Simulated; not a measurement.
# K2NaF5Mo, r2SCAN: a self-consistent calculation at fixed positions

Program: an electronic-structure code (development build), plane waves with its own PAW datasets. The cell is a crystal's, with a point defect. It was generated, and needn't be a real material.

## Input

Lengths are in Å, energies in eV and positions fractional. Keys for the starting density, mixing and convergence are left out.

```yaml
crystal:
  lattice:
    - [-0.008374, 4.166509, 4.266215]
    - [4.158182, -0.081711, 4.339553]
    - [4.134915, 4.21658, -0.058444]
  atoms:
    - { symbol: K, position: [0.243248, 0.277936, 0.27527] }
    - { symbol: K, position: [0.740616, 0.768062, 0.741409] }
    - { symbol: Na, position: [0.494429, 0.501365, 0.508869] }
    - { symbol: F, position: [0.796198, 0.2395, 0.239192] }
    - { symbol: F, position: [0.197444, 0.832363, 0.226493] }
    - { symbol: F, position: [0.751248, 0.221573, 0.789927] }
    - { symbol: F, position: [0.268655, 0.224165, 0.788141] }
    - { symbol: F, position: [0.810293, 0.737952, 0.227712] }
    - { symbol: Mo, position: [0.994056, 0.057581, 0.03866] }
kpoints:
  mp_grid: { grid: [4, 4, 4], shift: [0.0, 0.5, 0.0] }
magnetization:
  spin_polarized: false
scf:
  occupations: { method: fermi_dirac }
  lower_state_search: "off"
hamiltonian:
  pseudopotentials: { kind: paw }
  xc: r2scan
basis:
  ecutwfc: 500
```

## Result

- Free energy: -13590.4721 eV per cell, -1510.0525 eV per atom (its zero depends on the PAW datasets)
- Energy extrapolated to zero smearing: -13590.3301 eV per cell
- Valence electrons: 76
- k-points at the start of the run: 32
- Spin: not polarised

Electrons near each atom are the smooth valence density's integral over a sphere (radii in Å: K 1.40, Na 1.40, F 0.96, Mo 1.40). The spheres may overlap, only waves up to 11 Å⁻¹ are summed, and the values aren't ionic charges.

| Atom | Electrons |
|---|---|
| K 1 | 7.83 |
| K 2 | 7.83 |
| Na 3 | 8.40 |
| F 4 | 7.08 |
| F 5 | 6.97 |
| F 6 | 6.73 |
| F 7 | 6.79 |
| F 8 | 6.71 |
| Mo 9 | 14.94 |

Long-wave Fourier components of the smooth valence density, as its integral over the cell times exp(-iG·r), in electrons:

| h k l | d, Å | Re | Im |
|---|---|---|---|
| 0 1 0 | 4.959 | 7.31 | -10.7 |
| 0 0 1 | 4.922 | 6.75 | -8.45 |
| 1 0 0 | 4.849 | 8.52 | 6.20 |
| 1 1 1 | 4.835 | 2.34 | -11.7 |
| 1 1 0 | 4.330 | 10.3 | -1.67 |
| 1 0 1 | 4.231 | 11.0 | -8.48 |
| 0 1 1 | 4.151 | 21.6 | -6.30 |
| 0 1 -1 | 3.074 | 10.0 | -2.33 |
| 1 2 1 | 3.002 | 14.3 | -10.5 |
| 1 0 -1 | 2.991 | 19.3 | 10.1 |
| 2 1 1 | 2.981 | 7.36 | -3.69 |
| 1 -1 0 | 2.974 | 19.6 | 0.08 |
| 1 1 2 | 2.952 | 15.7 | -8.73 |
| 1 2 0 | 2.622 | 1.46 | -10.3 |

This state isn't known to be the ground state.
